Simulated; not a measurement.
# Sb4Se4I4, PBE: a self-consistent calculation at fixed positions

Program: an electronic-structure code (development build), plane waves with its own PAW datasets. The cell is strained, with displaced atoms. It was generated, and needn't be a real material.

## Input

Lengths are in Å, energies in eV and positions fractional. Keys for the starting density, mixing and convergence are left out.

```yaml
crystal:
  lattice:
    - [8.602134, -0.011026, -0.370869]
    - [-0.005231, 4.077486, 0.021637]
    - [-0.443951, 0.054587, 10.209709]
  atoms:
    - { symbol: Sb, position: [0.124677, 0.242193, 0.130379] }
    - { symbol: Sb, position: [0.381001, 0.761584, 0.629861] }
    - { symbol: Sb, position: [0.620649, 0.216716, 0.370621] }
    - { symbol: Sb, position: [0.878131, 0.767657, 0.868534] }
    - { symbol: Se, position: [0.836873, 0.255417, 0.044231] }
    - { symbol: Se, position: [0.664507, 0.732493, 0.551697] }
    - { symbol: Se, position: [0.341068, 0.253234, 0.443587] }
    - { symbol: Se, position: [0.166076, 0.76354, 0.936307] }
    - { symbol: I, position: [0.52582, 0.222733, 0.828334] }
    - { symbol: I, position: [0.984166, 0.770371, 0.332452] }
    - { symbol: I, position: [0.02322, 0.234525, 0.668529] }
    - { symbol: I, position: [0.488486, 0.749614, 0.177715] }
kpoints:
  mp_grid: { grid: [2, 5, 2], shift: [0.5, 0.0, 0.5] }
magnetization:
  spin_polarized: false
scf:
  occupations: { method: fermi_dirac }
  lower_state_search: "off"
hamiltonian:
  pseudopotentials: { kind: paw }
  xc: pbe
basis:
  ecutwfc: 420
```

## Result

- Free energy: -77868.7945 eV per cell, -6489.0662 eV per atom (its zero depends on the PAW datasets)
- Energy extrapolated to zero smearing: -77868.7941 eV per cell
- Valence electrons: 192
- k-points at the start of the run: 10
- Spin: not polarised

Electrons near each atom are the smooth valence density's integral over a sphere (radii in Å: Sb 1.40, Se 1.40, I 1.40). The spheres may overlap, only waves up to 11 Å⁻¹ are summed, and the values aren't ionic charges.

| Atom | Electrons |
|---|---|
| Sb 1 | 12.89 |
| Sb 2 | 12.92 |
| Sb 3 | 12.99 |
| Sb 4 | 12.97 |
| Se 5 | 15.03 |
| Se 6 | 15.01 |
| Se 7 | 15.00 |
| Se 8 | 14.98 |
| I 9 | 15.09 |
| I 10 | 15.06 |
| I 11 | 15.07 |
| I 12 | 15.11 |

Long-wave Fourier components of the smooth valence density, as its integral over the cell times exp(-iG·r), in electrons:

| h k l | d, Å | Re | Im |
|---|---|---|---|
| 0 0 1 | 10.181 | -1.45 | 1.21 |
| 1 0 0 | 8.578 | -0.84 | 0.75 |
| 1 0 -1 | 6.858 | 26.4 | -0.86 |
| 1 0 1 | 6.297 | 25.5 | 2.30 |
| 0 0 2 | 5.090 | 8.87 | 3.95 |
| 1 0 -2 | 4.554 | 9.51 | 1.44 |
| 2 0 0 | 4.289 | 27.8 | -2.82 |
| 1 0 2 | 4.220 | -6.62 | 2.31 |
| 2 0 -1 | 4.081 | 3.71 | 1.20 |
| 0 1 0 | 4.077 | 8.67 | 0.18 |
| 2 0 1 | 3.836 | -7.93 | -1.50 |
| 0 1 1 | 3.799 | -3.51 | 0.00 |
| 0 1 -1 | 3.771 | 5.20 | -2.31 |
| 1 -1 0 | 3.685 | 1.24 | -0.28 |

This state isn't known to be the ground state.
